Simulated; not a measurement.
# SbF6N2, PBE: a self-consistent calculation at fixed positions

Program: an electronic-structure code (development build), plane waves with its own PAW datasets. The cell is a known structure type with other elements put in, at an estimated volume. It was generated, and needn't be a real material.

## Input

Lengths are in Å, energies in eV and positions fractional. Keys for the starting density, mixing and convergence are left out.

```yaml
crystal:
  lattice:
    - [6.002491, 0.0, 0.0]
    - [-3.001245, 5.198313, 0.0]
    - [0.0, 0.0, 4.970813]
  atoms:
    - { symbol: Sb, position: [0.0, 0.0, 0.0] }
    - { symbol: F, position: [0.136, 0.864, 0.2] }
    - { symbol: F, position: [0.136, 0.272, 0.2] }
    - { symbol: F, position: [0.728, 0.864, 0.2] }
    - { symbol: F, position: [0.864, 0.136, 0.8] }
    - { symbol: F, position: [0.272, 0.136, 0.8] }
    - { symbol: F, position: [0.864, 0.728, 0.8] }
    - { symbol: "N", position: [0.33333, 0.66667, 0.25] }
    - { symbol: "N", position: [0.66667, 0.33333, 0.75] }
kpoints:
  mp_grid: { grid: [4, 4, 4], shift: [0.0, 0.0, 0.5] }
magnetization:
  spin_polarized: false
scf:
  occupations: { method: fermi_dirac }
  lower_state_search: "off"
hamiltonian:
  pseudopotentials: { kind: paw }
  xc: pbe
basis:
  ecutwfc: 420
```

## Result

- Free energy: -12081.8320 eV per cell, -1342.4258 eV per atom (its zero depends on the PAW datasets)
- Energy extrapolated to zero smearing: -12081.6273 eV per cell
- Valence electrons: 67
- k-points at the start of the run: 10
- Spin: not polarised

Electrons near each atom are the smooth valence density's integral over a sphere (radii in Å: Sb 1.40, F 0.96, N 1.02). The spheres may overlap, only waves up to 11 Å⁻¹ are summed, and the values aren't ionic charges.

| Atom | Electrons |
|---|---|
| Sb 1 | 17.02 |
| F 2 | 6.85 |
| F 3 | 6.85 |
| F 4 | 6.85 |
| F 5 | 6.85 |
| F 6 | 6.85 |
| F 7 | 6.85 |
| N 8 | 3.99 |
| N 9 | 3.99 |

Long-wave Fourier components of the smooth valence density, as its integral over the cell times exp(-iG·r), in electrons:

| h k l | d, Å | Re | Im |
|---|---|---|---|
| 1 0 0 | 5.198 | 22.7 | 0.00 |
| 1 -1 0 | 5.198 | 22.7 | 0.00 |
| 0 1 0 | 5.198 | 22.7 | 0.00 |
| 0 0 1 | 4.971 | 23.4 | 0.00 |
| 1 0 1 | 3.593 | 2.29 | 0.00 |
| 1 0 -1 | 3.593 | 25.9 | 0.00 |
| 0 1 1 | 3.593 | 25.9 | 0.00 |
| 0 1 -1 | 3.593 | 2.29 | 0.00 |
| 1 -1 1 | 3.593 | 25.9 | 0.00 |
| 1 -1 -1 | 3.593 | 2.29 | 0.00 |
| 2 -1 0 | 3.001 | 7.72 | 0.00 |
| 1 1 0 | 3.001 | 7.72 | 0.00 |
| 1 -2 0 | 3.001 | 7.72 | 0.00 |
| 2 0 0 | 2.599 | -7.42 | 0.00 |

This state isn't known to be the ground state.
